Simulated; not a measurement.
# BaSi, a composed functional: a self-consistent calculation at fixed positions

Program: an electronic-structure code (development build), plane waves with its own PAW datasets. The cell is a known structure type with other elements put in, then strained and with its atoms displaced. It was generated, and needn't be a real material.

## Input

Lengths are in Å, energies in eV and positions fractional. Keys for the starting density, mixing and convergence are left out.

```yaml
crystal:
  lattice:
    - [-0.044368, 3.069346, 3.118686]
    - [3.039503, -0.015854, 3.090172]
    - [3.056503, 3.057832, -0.032854]
  atoms:
    - { symbol: Ba, position: [0.03096, 0.935782, 0.03202] }
    - { symbol: Si, position: [0.527988, 0.490786, 0.527478] }
kpoints:
  mp_grid: { grid: [5, 5, 5], shift: [0.0, 0.5, 0.0] }
magnetization:
  spin_polarized: false
scf:
  occupations: { method: fermi_dirac }
  lower_state_search: "off"
hamiltonian:
  pseudopotentials: { kind: paw }
  xc: { exchange: pbe, correlation: pbe }
basis:
  ecutwfc: 420
```

## Result

- Free energy: -6584.2008 eV per cell, -3292.1004 eV per atom (its zero depends on the PAW datasets)
- Energy extrapolated to zero smearing: -6584.1350 eV per cell
- Valence electrons: 14
- k-points at the start of the run: 63
- Spin: not polarised

Electrons near each atom are the smooth valence density's integral over a sphere (radii in Å: Ba 1.40, Si 1.40). The spheres may overlap, only waves up to 11 Å⁻¹ are summed, and the values aren't ionic charges.

| Atom | Electrons |
|---|---|
| Ba 1 | 7.51 |
| Si 2 | 3.13 |

Long-wave Fourier components of the smooth valence density, as its integral over the cell times exp(-iG·r), in electrons:

| h k l | d, Å | Re | Im |
|---|---|---|---|
| 1 0 0 | 3.597 | 2.86 | -0.60 |
| 0 0 1 | 3.579 | 2.84 | -0.62 |
| 0 1 0 | 3.554 | 2.51 | 1.69 |
| 1 1 1 | 3.529 | 2.94 | 0.50 |
| 1 1 0 | 3.120 | 4.78 | 0.58 |
| 1 0 1 | 3.071 | 4.39 | -1.76 |
| 0 1 1 | 3.070 | 4.65 | 0.54 |
| 1 0 -1 | 2.210 | 1.69 | 0.01 |
| 0 1 -1 | 2.191 | 1.37 | 0.86 |
| 2 1 1 | 2.187 | 1.56 | -0.34 |
| 1 -1 0 | 2.181 | 1.34 | -0.83 |
| 1 2 1 | 2.167 | 1.42 | 0.50 |
| 1 1 2 | 2.162 | 1.47 | -0.33 |
| 2 1 0 | 1.887 | 0.74 | 0.01 |

This state isn't known to be the ground state.
